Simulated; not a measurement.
# Cr, r2SCAN: a self-consistent calculation at fixed positions

Program: an electronic-structure code (development build), plane waves with its own PAW datasets. The cell is a known structure type with other elements put in, then strained and with its atoms displaced. It was generated, and needn't be a real material.

## Input

Lengths are in Å, energies in eV and positions fractional. Keys for the starting density, mixing and convergence are left out.

```yaml
crystal:
  lattice:
    - [-1.444461, 1.450271, 1.443916]
    - [1.441924, -1.449298, 1.440406]
    - [1.43689, 1.441727, -1.442943]
  atoms:
    - { symbol: Cr, position: [0.169399, 0.137118, 0.154469] }
kpoints:
  mp_grid: { grid: [9, 9, 9], shift: [0.0, 0.5, 0.0] }
magnetization:
  spin_polarized: false
scf:
  occupations: { method: fermi_dirac }
  lower_state_search: "off"
hamiltonian:
  pseudopotentials: { kind: paw }
  xc: r2scan
basis:
  ecutwfc: 500
```

## Result

- Free energy: -3382.4295 eV per cell, -3382.4295 eV per atom (its zero depends on the PAW datasets)
- Energy extrapolated to zero smearing: -3382.4182 eV per cell
- Valence electrons: 14
- k-points at the start of the run: 365
- Spin: not polarised

Electrons near each atom are the smooth valence density's integral over a sphere (radii in Å: Cr 1.40). The spheres may overlap, only waves up to 11 Å⁻¹ are summed, and the values aren't ionic charges.

| Atom | Electrons |
|---|---|
| Cr 1 | 13.86 |

Long-wave Fourier components of the smooth valence density, as its integral over the cell times exp(-iG·r), in electrons:

| h k l | d, Å | Re | Im |
|---|---|---|---|
| 1 -1 0 | 2.046 | 6.54 | -1.35 |
| 1 0 0 | 2.043 | 3.23 | -5.83 |
| 0 1 -1 | 2.042 | 6.62 | 0.72 |
| 1 0 -1 | 2.039 | 6.62 | -0.62 |
| 0 1 0 | 2.036 | 4.32 | -5.04 |
| 0 0 1 | 2.035 | 3.75 | -5.47 |
| 1 -1 1 | 1.446 | 1.60 | -3.81 |
| 1 1 -1 | 1.442 | 2.37 | -3.36 |
| 1 -1 -1 | 1.439 | 2.95 | 2.84 |
| 2 -1 0 | 1.182 | 0.82 | -2.61 |
| 1 -2 1 | 1.181 | 2.60 | -0.84 |
| 2 0 -1 | 1.180 | 1.09 | -2.49 |
| 2 -1 -1 | 1.179 | 2.60 | -0.80 |
| 1 -2 0 | 1.178 | 2.14 | 1.66 |

This state isn't known to be the ground state.
